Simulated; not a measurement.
# Hg6Th2, PBE with spin-orbit coupling: a self-consistent calculation at fixed positions

Program: an electronic-structure code (development build), plane waves with its own PAW datasets. The cell is strained, with displaced atoms. It was generated, and needn't be a real material.

## Input

Lengths are in Å, energies in eV and positions fractional. Keys for the starting density, mixing and convergence are left out.

```yaml
crystal:
  lattice:
    - [6.961988, 0.076113, 0.035271]
    - [-3.415078, 5.933538, -0.005347]
    - [0.025744, 0.010357, 4.942246]
  atoms:
    - { symbol: Hg, position: [0.816493, 0.679892, 0.25732] }
    - { symbol: Hg, position: [0.187926, 0.85244, 0.721335] }
    - { symbol: Hg, position: [0.343388, 0.172037, 0.233062] }
    - { symbol: Hg, position: [0.163758, 0.31787, 0.784756] }
    - { symbol: Hg, position: [0.845493, 0.186261, 0.253477] }
    - { symbol: Hg, position: [0.667991, 0.85285, 0.775023] }
    - { symbol: Th, position: [0.36267, 0.670321, 0.22099] }
    - { symbol: Th, position: [0.648159, 0.292877, 0.762754] }
kpoints:
  mp_grid: { grid: [3, 3, 4], shift: [0.5, 0.0, 0.5] }
magnetization:
  noncollinear: true
  spin_orbit: true
scf:
  occupations: { method: fermi_dirac }
hamiltonian:
  pseudopotentials: { kind: paw_fr }
  xc: pbe
basis:
  ecutwfc: 420
```

## Result

- Free energy: -109739.9842 eV per cell, -13717.4980 eV per atom (its zero depends on the PAW datasets)
- Energy extrapolated to zero smearing: -109739.9144 eV per cell
- Valence electrons: 144
- k-points at the start of the run: 18
- Spin: spinor wavefunctions, with every site's spin moment under 0.01 μB

Electrons near each atom are the smooth valence density's integral over a sphere (radii in Å: Hg 1.40, Th 1.40). The spheres may overlap, only waves up to 11 Å⁻¹ are summed, and the values aren't ionic charges.

| Atom | Electrons |
|---|---|
| Hg 1 | 18.59 |
| Hg 2 | 18.62 |
| Hg 3 | 18.68 |
| Hg 4 | 18.63 |
| Hg 5 | 18.66 |
| Hg 6 | 18.72 |
| Th 7 | 8.47 |
| Th 8 | 8.48 |

Long-wave Fourier components of the smooth valence density, as the integral over the cell of the density times exp(-iG·r), in electrons:

| h k l | d, Å | Re | Im |
|---|---|---|---|
| 1 0 0 | 6.072 | 3.47 | 0.29 |
| 0 1 0 | 5.971 | 15.0 | -4.46 |
| 1 -1 0 | 5.957 | 9.85 | 2.79 |
| 0 0 1 | 4.942 | 5.87 | -0.64 |
| 1 0 1 | 3.853 | 15.1 | -1.08 |
| 1 -1 1 | 3.816 | -11.0 | 2.88 |
| 0 1 1 | 3.814 | -14.3 | 1.95 |
| 1 0 -1 | 3.812 | -20.7 | -0.73 |
| 0 1 -1 | 3.800 | 11.9 | -10.7 |
| 1 -1 -1 | 3.791 | 18.8 | 10.1 |
| 1 1 0 | 3.488 | -19.1 | -4.21 |
| 2 -1 0 | 3.480 | -18.8 | 3.68 |
| 1 -2 0 | 3.423 | -18.0 | -4.38 |
| 2 0 0 | 3.036 | -40.8 | 2.01 |

This state isn't known to be the ground state.
